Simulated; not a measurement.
# As2Pt8, PBE: a self-consistent calculation at fixed positions

Program: an electronic-structure code (development build), plane waves with its own PAW datasets. The cell is a known structure type with other elements put in, at an estimated volume. It was generated, and needn't be a real material.

## Input

Lengths are in Å, energies in eV and positions fractional. Keys for the starting density, mixing and convergence are left out.

```yaml
crystal:
  lattice:
    - [0.0, 4.485187, 0.0]
    - [2.231244, -2.242593, 4.504135]
    - [6.591827, 2.242593, -4.504135]
  atoms:
    - { symbol: As, position: [0.25755, 0.75, 0.75] }
    - { symbol: As, position: [0.74245, 0.25, 0.25] }
    - { symbol: Pt, position: [0.8758, 0.4295, 0.6879] }
    - { symbol: Pt, position: [0.1342, 0.0705, 0.8121] }
    - { symbol: Pt, position: [0.1242, 0.5705, 0.3121] }
    - { symbol: Pt, position: [0.8658, 0.9295, 0.1879] }
    - { symbol: Pt, position: [0.38, 0.6854, 0.9438] }
    - { symbol: Pt, position: [0.6384, 0.8146, 0.5562] }
    - { symbol: Pt, position: [0.62, 0.3146, 0.0562] }
    - { symbol: Pt, position: [0.3616, 0.1854, 0.4438] }
kpoints:
  mp_grid: { grid: [5, 4, 3], shift: [0.0, 0.0, 0.5] }
magnetization:
  spin_polarized: false
scf:
  occupations: { method: fermi_dirac, width: 0.0848 }
  lower_state_search: "off"
hamiltonian:
  pseudopotentials: { kind: paw }
  xc: pbe
basis:
  ecutwfc: 420
```

## Result

- Free energy: -109881.6138 eV per cell, -10988.1614 eV per atom (its zero depends on the PAW datasets)
- Energy extrapolated to zero smearing: -109881.5588 eV per cell
- Valence electrons: 174
- k-points at the start of the run: 31
- Spin: not polarised

Electrons near each atom are the smooth valence density's integral over a sphere (radii in Å: As 1.40, Pt 1.40). The spheres may overlap, only waves up to 11 Å⁻¹ are summed, and the values aren't ionic charges.

| Atom | Electrons |
|---|---|
| As 1 | 17.99 |
| As 2 | 17.99 |
| Pt 3 | 17.27 |
| Pt 4 | 17.27 |
| Pt 5 | 17.27 |
| Pt 6 | 17.27 |
| Pt 7 | 17.26 |
| Pt 8 | 17.26 |
| Pt 9 | 17.26 |
| Pt 10 | 17.26 |

Long-wave Fourier components of the smooth valence density, as its integral over the cell times exp(-iG·r), in electrons:

| h k l | d, Å | Re | Im |
|---|---|---|---|
| 0 1 -1 | 4.504 | 18.7 | 0.00 |
| 1 -1 1 | 4.015 | -1.08 | 0.00 |
| 1 0 0 | 4.015 | -1.08 | 0.00 |
| 0 1 1 | 3.971 | -20.7 | 0.00 |
| 0 0 2 | 3.953 | -20.8 | 0.00 |
| 1 -1 0 | 3.905 | -21.1 | 0.00 |
| 1 0 1 | 3.905 | 21.1 | 0.00 |
| 1 0 -1 | 3.324 | -23.9 | 0.00 |
| 1 -1 2 | 3.324 | 23.9 | 0.00 |
| 1 0 2 | 3.145 | -0.45 | 0.00 |
| 1 -1 -1 | 3.145 | -0.44 | 0.00 |
| 1 1 0 | 2.680 | 16.4 | 0.00 |
| 1 -2 1 | 2.680 | -16.4 | 0.00 |
| 1 -2 0 | 2.584 | 74.9 | 0.00 |

This state isn't known to be the ground state.
